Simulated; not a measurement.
# La4Cu4Ga11Si, a composed functional: a self-consistent calculation at fixed positions

Program: an electronic-structure code (development build), plane waves with its own PAW datasets. The cell is a crystal's, with a point defect. It was generated, and needn't be a real material.

## Input

Lengths are in Å, energies in eV and positions fractional. Keys for the starting density, mixing and convergence are left out.

```yaml
crystal:
  lattice:
    - [-2.142369, 6.437483, 5.209852]
    - [6.27902, -2.12258, 5.120544]
    - [2.174685, 2.154897, -5.207757]
  atoms:
    - { symbol: La, position: [0.084766, 0.072118, 0.843481] }
    - { symbol: La, position: [0.056841, 0.55609, 0.384676] }
    - { symbol: La, position: [0.562483, 0.075239, 0.378857] }
    - { symbol: La, position: [0.570762, 0.559982, 0.864796] }
    - { symbol: Cu, position: [0.260673, 0.251189, 0.490202] }
    - { symbol: Cu, position: [0.236161, 0.751572, 0.959174] }
    - { symbol: Cu, position: [0.768568, 0.270552, 0.002333] }
    - { symbol: Cu, position: [0.768065, 0.758016, 0.482614] }
    - { symbol: Ga, position: [0.439096, 0.203336, 0.84905] }
    - { symbol: Ga, position: [0.459051, 0.712814, 0.38159] }
    - { symbol: Ga, position: [0.962544, 0.195916, 0.380624] }
    - { symbol: Ga, position: [0.937174, 0.676175, 0.839289] }
    - { symbol: Ga, position: [0.187857, 0.445171, 0.830465] }
    - { symbol: Ga, position: [0.214138, 0.93138, 0.371167] }
    - { symbol: Ga, position: [0.706588, 0.446239, 0.368387] }
    - { symbol: Ga, position: [0.687845, 0.95003, 0.901339] }
    - { symbol: Ga, position: [0.377781, 0.373368, 0.241766] }
    - { symbol: Ga, position: [0.384972, 0.907195, 0.756291] }
    - { symbol: Si, position: [0.863959, 0.365718, 0.730255] }
    - { symbol: Ga, position: [0.853203, 0.873158, 0.235991] }
kpoints:
  mp_grid: { grid: [3, 3, 4], shift: [0.0, 0.5, 0.0] }
magnetization:
  spin_polarized: false
scf:
  occupations: { method: fermi_dirac }
  lower_state_search: "off"
hamiltonian:
  pseudopotentials: { kind: paw }
  xc: { exchange: r2scan, correlation: pbe }
basis:
  ecutwfc: 500
```

## Result

- Free energy: -93913.7373 eV per cell, -4695.6869 eV per atom (its zero depends on the PAW datasets)
- Energy extrapolated to zero smearing: -93913.6291 eV per cell
- Valence electrons: 267
- k-points at the start of the run: 19
- Spin: not polarised

Electrons near each atom are the smooth valence density's integral over a sphere (radii in Å: La 1.40, Cu 1.40, Ga 1.40, Si 1.40). The spheres may overlap, only waves up to 11 Å⁻¹ are summed, and the values aren't ionic charges.

| Atom | Electrons |
|---|---|
| La 1 | 8.22 |
| La 2 | 8.24 |
| La 3 | 8.21 |
| La 4 | 8.18 |
| Cu 5 | 18.86 |
| Cu 6 | 18.70 |
| Cu 7 | 18.74 |
| Cu 8 | 18.77 |
| Ga 9 | 12.33 |
| Ga 10 | 12.10 |
| Ga 11 | 12.25 |
| Ga 12 | 12.21 |
| Ga 13 | 12.21 |
| Ga 14 | 12.19 |
| Ga 15 | 12.25 |
| Ga 16 | 12.23 |
| Ga 17 | 12.23 |
| Ga 18 | 12.44 |
| Si 19 | 3.55 |
| Ga 20 | 12.30 |

Long-wave Fourier components of the smooth valence density, as its integral over the cell times exp(-iG·r), in electrons:

| h k l | d, Å | Re | Im |
|---|---|---|---|
| 1 0 0 | 7.940 | -4.65 | -5.12 |
| 0 1 0 | 7.772 | 4.85 | 3.02 |
| 1 -1 0 | 6.003 | 5.35 | -6.24 |
| 1 0 -1 | 5.407 | -16.4 | 7.02 |
| 0 1 -1 | 5.385 | 5.44 | -3.04 |
| 0 0 1 | 5.258 | -5.51 | -2.35 |
| 1 1 0 | 5.193 | -11.5 | 4.57 |
| 1 1 -1 | 5.186 | 44.7 | 47.3 |
| 2 0 0 | 3.970 | -49.9 | 21.7 |
| 1 -1 1 | 3.968 | -42.3 | -20.8 |
| 2 0 -1 | 3.954 | -14.0 | -9.05 |
| 1 -1 -1 | 3.942 | -50.8 | 22.5 |
| 0 2 -1 | 3.895 | -10.8 | -0.56 |
| 0 2 0 | 3.886 | -46.1 | 23.4 |

This state isn't known to be the ground state.
